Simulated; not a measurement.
# CoZn11Se12, PBE: a self-consistent calculation at fixed positions

Program: an electronic-structure code (development build), plane waves with its own PAW datasets. The cell is a crystal's, with a point defect. It was generated, and needn't be a real material.

## Input

Lengths are in Å, energies in eV and positions fractional. Keys for the starting density, mixing and convergence are left out.

```yaml
crystal:
  lattice:
    - [0.0, 5.6552553, 5.6552553]
    - [5.6552553, 0.0, 5.6552553]
    - [8.48288295, 8.48288295, 0.0]
  atoms:
    - { symbol: Co, position: [0.0, 0.0, 0.0], spin: 3.0 }
    - { symbol: Zn, position: [0.0, 0.0, 0.333333333] }
    - { symbol: Zn, position: [0.0, 0.0, 0.666666667] }
    - { symbol: Zn, position: [0.0, 0.5, 0.0] }
    - { symbol: Zn, position: [0.0, 0.5, 0.333333333] }
    - { symbol: Zn, position: [0.0, 0.5, 0.666666667] }
    - { symbol: Zn, position: [0.5, 0.0, 0.0] }
    - { symbol: Zn, position: [0.5, 0.0, 0.333333333] }
    - { symbol: Zn, position: [0.5, 0.0, 0.666666667] }
    - { symbol: Zn, position: [0.5, 0.5, 0.0] }
    - { symbol: Zn, position: [0.5, 0.5, 0.333333333] }
    - { symbol: Zn, position: [0.5, 0.5, 0.666666667] }
    - { symbol: Se, position: [0.125, 0.125, 0.083333333] }
    - { symbol: Se, position: [0.125, 0.125, 0.416666667] }
    - { symbol: Se, position: [0.125, 0.125, 0.75] }
    - { symbol: Se, position: [0.125, 0.625, 0.083333333] }
    - { symbol: Se, position: [0.125, 0.625, 0.416666667] }
    - { symbol: Se, position: [0.125, 0.625, 0.75] }
    - { symbol: Se, position: [0.625, 0.125, 0.083333333] }
    - { symbol: Se, position: [0.625, 0.125, 0.416666667] }
    - { symbol: Se, position: [0.625, 0.125, 0.75] }
    - { symbol: Se, position: [0.625, 0.625, 0.083333333] }
    - { symbol: Se, position: [0.625, 0.625, 0.416666667] }
    - { symbol: Se, position: [0.625, 0.625, 0.75] }
kpoints:
  mp_grid: { grid: [3, 3, 2], shift: [0.5, 0.5, 0.5] }
magnetization:
  spin_polarized: true
scf:
  occupations: { method: fermi_dirac, width: 0.0171 }
hamiltonian:
  pseudopotentials: { kind: paw }
  xc: pbe
basis:
  ecutwfc: 420
```

## Result

- Free energy: -107279.8299 eV per cell, -4469.9929 eV per atom (its zero depends on the PAW datasets)
- Energy extrapolated to zero smearing: -107279.8299 eV per cell
- Valence electrons: 341
- k-points at the start of the run: 6
- Spin: collinear

Electrons near each atom are the smooth valence density's integral over a sphere (radii in Å: Co 1.39, Zn 1.40, Se 1.40). The spheres may overlap, only waves up to 11 Å⁻¹ are summed, and the values aren't ionic charges. The spin moments are the program's own, from other spheres that don't overlap.

| Atom | Electrons | Spin moment, μB |
|---|---|---|
| Co 1 | 16.26 | 2.24 |
| Zn 2 | 11.29 | 0.01 |
| Zn 3 | 11.29 | 0.01 |
| Zn 4 | 11.29 | 0.01 |
| Zn 5 | 11.29 | 0.00 |
| Zn 6 | 11.29 | 0.00 |
| Zn 7 | 11.29 | 0.01 |
| Zn 8 | 11.29 | 0.00 |
| Zn 9 | 11.29 | 0.00 |
| Zn 10 | 11.29 | 0.01 |
| Zn 11 | 11.29 | 0.00 |
| Zn 12 | 11.29 | 0.00 |
| Se 13 | 15.12 | 0.07 |
| Se 14 | 15.13 | 0.02 |
| Se 15 | 15.12 | 0.06 |
| Se 16 | 15.12 | 0.07 |
| Se 17 | 15.13 | 0.01 |
| Se 18 | 15.13 | 0.00 |
| Se 19 | 15.12 | 0.07 |
| Se 20 | 15.13 | 0.01 |
| Se 21 | 15.13 | 0.00 |
| Se 22 | 15.13 | 0.00 |
| Se 23 | 15.13 | 0.00 |
| Se 24 | 15.13 | 0.00 |

Long-wave Fourier components of the smooth valence density, as its integral over the cell times exp(-iG·r), in electrons:

| h k l | d, Å | Re | Im |
|---|---|---|---|
| 0 0 1 | 9.795 | 4.93 | 0.00 |
| 1 1 1 | 6.926 | 4.84 | 0.00 |
| 0 1 0 | 6.530 | 4.81 | 0.00 |
| 0 1 1 | 6.530 | 4.82 | 0.00 |
| 1 0 0 | 6.530 | 4.81 | 0.00 |
| 1 0 1 | 6.530 | 4.82 | 0.00 |
| 1 1 0 | 5.655 | 4.75 | 0.00 |
| 1 1 2 | 5.655 | 4.75 | 0.00 |
| 0 0 2 | 4.898 | 4.66 | 0.00 |
| 0 1 2 | 4.751 | 4.64 | 0.00 |
| 1 0 2 | 4.751 | 4.64 | 0.00 |
| 0 1 -1 | 4.751 | 4.64 | 0.00 |
| 1 0 -1 | 4.751 | 4.64 | 0.00 |
| 1 1 3 | 3.999 | 4.49 | 0.00 |

This state isn't known to be the ground state.
